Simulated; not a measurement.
# Lu4Mg4Pt3O3, r2SCAN: a self-consistent calculation at fixed positions

Program: an electronic-structure code (development build), plane waves with its own PAW datasets. The cell is a stack of two films. It was generated, and needn't be a real material.

## Input

Lengths are in Å, energies in eV and positions fractional. Keys for the starting density, mixing and convergence are left out.

```yaml
crystal:
  lattice:
    - [3.609025, 0.017341, 0.001669]
    - [0.017341, 3.603884, -0.017665]
    - [0.010666, -0.112866, 23.1314]
  atoms:
    - { symbol: Lu, position: [0.462814, 0.029169, 0.119393] }
    - { symbol: Lu, position: [0.422594, 0.967884, 0.284641] }
    - { symbol: Lu, position: [0.509478, 0.978717, 0.451413] }
    - { symbol: Lu, position: [0.451195, 0.973033, 0.605926] }
    - { symbol: Mg, position: [0.949943, 0.558036, 0.044272] }
    - { symbol: Mg, position: [0.888416, 0.548317, 0.198556] }
    - { symbol: Mg, position: [0.885542, 0.597596, 0.357407] }
    - { symbol: Mg, position: [0.014905, 0.518081, 0.531058] }
    - { symbol: Pt, position: [0.04472, 0.342645, 0.705006] }
    - { symbol: Pt, position: [0.583638, 0.799988, 0.81171] }
    - { symbol: Pt, position: [0.121422, 0.357771, 0.934941] }
    - { symbol: O, position: [0.611566, 0.841581, 0.721305] }
    - { symbol: O, position: [0.133339, 0.369808, 0.810253] }
    - { symbol: O, position: [0.583043, 0.772736, 0.909769] }
kpoints:
  mp_grid: { grid: [5, 5, 1], shift: [0.5, 0.5, 0.5] }
magnetization:
  spin_polarized: false
scf:
  occupations: { method: cold, width: 0.0179 }
  lower_state_search: "off"
hamiltonian:
  pseudopotentials: { kind: paw }
  xc: r2scan
basis:
  ecutwfc: 500
```

## Result

- Free energy: -105983.8283 eV per cell, -7570.2734 eV per atom (its zero depends on the PAW datasets)
- Energy extrapolated to zero smearing: -105983.8281 eV per cell
- Valence electrons: 212
- k-points at the start of the run: 13
- Spin: not polarised

Electrons near each atom are the smooth valence density's integral over a sphere (radii in Å: Lu 1.40, Mg 1.40, Pt 1.40, O 0.95). The spheres may overlap, only waves up to 11 Å⁻¹ are summed, and the values aren't ionic charges.

| Atom | Electrons |
|---|---|
| Lu 1 | 22.85 |
| Lu 2 | 22.84 |
| Lu 3 | 22.79 |
| Lu 4 | 22.72 |
| Mg 5 | 8.95 |
| Mg 6 | 9.02 |
| Mg 7 | 9.07 |
| Mg 8 | 9.10 |
| Pt 9 | 16.54 |
| Pt 10 | 16.51 |
| Pt 11 | 16.48 |
| O 12 | 5.45 |
| O 13 | 5.37 |
| O 14 | 5.36 |

Long-wave Fourier components of the smooth valence density, as its integral over the cell times exp(-iG·r), in electrons:

| h k l | d, Å | Re | Im |
|---|---|---|---|
| 0 0 1 | 23.131 | -9.28 | 4.17 |
| 0 0 2 | 11.565 | -9.82 | -5.88 |
| 0 0 3 | 7.710 | -6.03 | -0.97 |
| 0 0 4 | 5.783 | -8.17 | -2.29 |
| 0 0 5 | 4.626 | -20.5 | -1.87 |
| 0 0 6 | 3.855 | -20.1 | 45.4 |
| 1 0 0 | 3.609 | -39.3 | -10.1 |
| 0 1 0 | 3.604 | 34.8 | 13.2 |
| 1 0 1 | 3.566 | 20.9 | 14.0 |
| 0 1 -1 | 3.566 | -31.6 | 10.6 |
| 1 0 -1 | 3.565 | 17.3 | -15.9 |
| 0 1 1 | 3.555 | -19.3 | -26.6 |
| 0 1 -2 | 3.450 | 7.91 | 8.74 |
| 1 0 2 | 3.446 | -1.76 | 2.32 |

This state isn't known to be the ground state.
